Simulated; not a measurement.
# Sb4Se4I4, a composed functional: a self-consistent calculation at fixed positions

Program: an electronic-structure code (development build), plane waves with its own PAW datasets. The cell is a slab in vacuum. It was generated, and needn't be a real material.

## Input

Lengths are in Å, energies in eV and positions fractional. Keys for the starting density, mixing and convergence are left out.

```yaml
crystal:
  lattice:
    - [6.778702, 0.0, 0.0]
    - [2.83794, -8.48438, 0.0]
    - [0.0, 0.0, 21.04796898]
  atoms:
    - { symbol: Sb, position: [0.73884, 0.316593, 0.45592624] }
    - { symbol: Sb, position: [0.646508, 0.037236, 0.59014778] }
    - { symbol: Sb, position: [0.252102, 0.365389, 0.40383944] }
    - { symbol: Sb, position: [0.160061, 0.094348, 0.53965675] }
    - { symbol: Se, position: [0.064574, 0.110195, 0.41012396] }
    - { symbol: Se, position: [0.025276, 0.857529, 0.55878203] }
    - { symbol: Se, position: [0.891608, 0.5749, 0.43514924] }
    - { symbol: Se, position: [0.827409, 0.269138, 0.58610374] }
    - { symbol: I, position: [0.643567, 0.00768, 0.43362807] }
    - { symbol: I, position: [0.576675, 0.721825, 0.59616056] }
    - { symbol: I, position: [0.317991, 0.707491, 0.40470437] }
    - { symbol: I, position: [0.32153, 0.373757, 0.55279855] }
kpoints:
  mp_grid: { grid: [3, 2, 1], shift: [0.5, 0.5, 0.0] }
magnetization:
  spin_polarized: false
scf:
  occupations: { method: fermi_dirac }
  lower_state_search: "off"
hamiltonian:
  pseudopotentials: { kind: paw }
  xc: { exchange: { rpw86: 0.52, b88: 0.48 }, correlation: lda }
efield:
  axis: 3
  dipole_correction: true
basis:
  ecutwfc: 420
```

## Result

- Free energy: -78882.0738 eV per cell, -6573.5061 eV per atom (its zero depends on the PAW datasets)
- Energy extrapolated to zero smearing: -78882.0272 eV per cell
- Valence electrons: 192
- k-points at the start of the run: 3
- Spin: not polarised

Electrons near each atom are the smooth valence density's integral over a sphere (radii in Å: Sb 1.40, Se 1.40, I 1.40). The spheres may overlap, only waves up to 11 Å⁻¹ are summed, and the values aren't ionic charges.

| Atom | Electrons |
|---|---|
| Sb 1 | 12.99 |
| Sb 2 | 12.94 |
| Sb 3 | 12.87 |
| Sb 4 | 13.10 |
| Se 5 | 14.96 |
| Se 6 | 14.95 |
| Se 7 | 14.84 |
| Se 8 | 15.07 |
| I 9 | 15.11 |
| I 10 | 15.08 |
| I 11 | 15.06 |
| I 12 | 15.14 |

Long-wave Fourier components of the smooth valence density, as its integral over the cell times exp(-iG·r), in electrons:

| h k l | d, Å | Re | Im |
|---|---|---|---|
| 0 0 1 | 21.048 | -168 | -3.00 |
| 0 0 2 | 10.524 | 106 | 4.22 |
| 0 1 0 | 8.484 | 13.5 | -20.4 |
| 0 1 1 | 7.869 | -13.7 | 28.6 |
| 0 1 -1 | 7.869 | -10.7 | 10.9 |
| 0 0 3 | 7.016 | -28.8 | -2.81 |
| 0 1 2 | 6.605 | 10.4 | -32.5 |
| 0 1 -2 | 6.605 | 6.57 | -2.51 |
| 1 0 0 | 6.429 | 8.57 | 4.89 |
| 1 0 1 | 6.148 | -23.5 | -12.1 |
| 1 0 -1 | 6.148 | 4.86 | 2.64 |
| 1 1 0 | 6.148 | 8.64 | -1.88 |
| 1 1 1 | 5.901 | -7.28 | 3.05 |
| 1 1 -1 | 5.901 | -7.87 | -1.56 |

This state isn't known to be the ground state.
